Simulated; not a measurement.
# WSr2O6Co, r2SCAN: a self-consistent calculation at fixed positions

Program: an electronic-structure code (development build), plane waves with its own PAW datasets. The cell is strained, with displaced atoms. It was generated, and needn't be a real material.

## Input

Lengths are in Å, energies in eV and positions fractional. Keys for the starting density, mixing and convergence are left out.

```yaml
crystal:
  lattice:
    - [-0.083662, 3.936869, 3.880116]
    - [4.004868, -0.134601, 3.931055]
    - [4.047412, 4.030352, -0.177145]
  atoms:
    - { symbol: W, position: [0.984224, 0.008743, 0.02303] }
    - { symbol: Sr, position: [0.233939, 0.262865, 0.252692] }
    - { symbol: Sr, position: [0.764488, 0.734901, 0.750645] }
    - { symbol: O, position: [0.774752, 0.245825, 0.25033] }
    - { symbol: O, position: [0.19094, 0.774461, 0.291109] }
    - { symbol: O, position: [0.243587, 0.766584, 0.753214] }
    - { symbol: O, position: [0.745631, 0.247098, 0.732001] }
    - { symbol: O, position: [0.257182, 0.263427, 0.758049] }
    - { symbol: O, position: [0.776969, 0.768625, 0.242974] }
    - { symbol: Co, position: [0.525413, 0.474874, 0.493325] }
kpoints:
  mp_grid: { grid: [4, 4, 4], shift: [0.0, 0.5, 0.0] }
magnetization:
  spin_polarized: true
  magnetic_field: 232.86
scf:
  occupations: { method: fermi_dirac, width: 0.119 }
hamiltonian:
  pseudopotentials: { kind: paw }
  xc: r2scan
basis:
  ecutwfc: 500
```

## Result

- Free energy: -26059.1360 eV per cell, -2605.9136 eV per atom (its zero depends on the PAW datasets)
- Energy extrapolated to zero smearing: -26059.1247 eV per cell
- Valence electrons: 87
- k-points at the start of the run: 32
- Spin: collinear
- Total spin moment of the cell: about 3.0 μB

Electrons near each atom are the smooth valence density's integral over a sphere (radii in Å: W 1.40, Sr 1.40, O 0.95, Co 1.39). The spheres may overlap, only waves up to 11 Å⁻¹ are summed, and the values aren't ionic charges. The spin moments are the program's own, from other spheres that don't overlap.

| Atom | Electrons | Spin moment, μB |
|---|---|---|
| W 1 | 13.18 | -0.01 |
| Sr 2 | 7.99 | 0.00 |
| Sr 3 | 7.99 | 0.00 |
| O 4 | 5.82 | 0.06 |
| O 5 | 5.74 | 0.04 |
| O 6 | 5.66 | 0.04 |
| O 7 | 5.72 | 0.09 |
| O 8 | 5.71 | 0.08 |
| O 9 | 5.84 | 0.03 |
| Co 10 | 16.90 | 2.48 |

Long-wave Fourier components of the smooth valence density, as the integral over the cell of the density times exp(-iG·r), in electrons:

| h k l | d, Å | Re | Im |
|---|---|---|---|
| 0 0 1 | 4.783 | -6.03 | -1.74 |
| 0 1 0 | 4.715 | -3.68 | -2.99 |
| 1 0 0 | 4.635 | 0.52 | 3.40 |
| 1 1 1 | 4.508 | -5.63 | -1.66 |
| 0 1 1 | 4.066 | 20.4 | -0.99 |
| 1 0 1 | 4.046 | 21.2 | -5.20 |
| 1 1 0 | 3.988 | 21.4 | 2.72 |
| 0 1 -1 | 2.925 | 19.1 | 2.81 |
| 1 0 -1 | 2.893 | 17.8 | 2.90 |
| 1 -1 0 | 2.885 | 18.8 | -4.96 |
| 1 1 2 | 2.852 | 18.6 | -1.41 |
| 1 2 1 | 2.803 | 18.5 | 5.30 |
| 2 1 1 | 2.763 | 18.6 | -2.30 |
| 1 -1 1 | 2.477 | -3.31 | 2.95 |

This state isn't known to be the ground state.
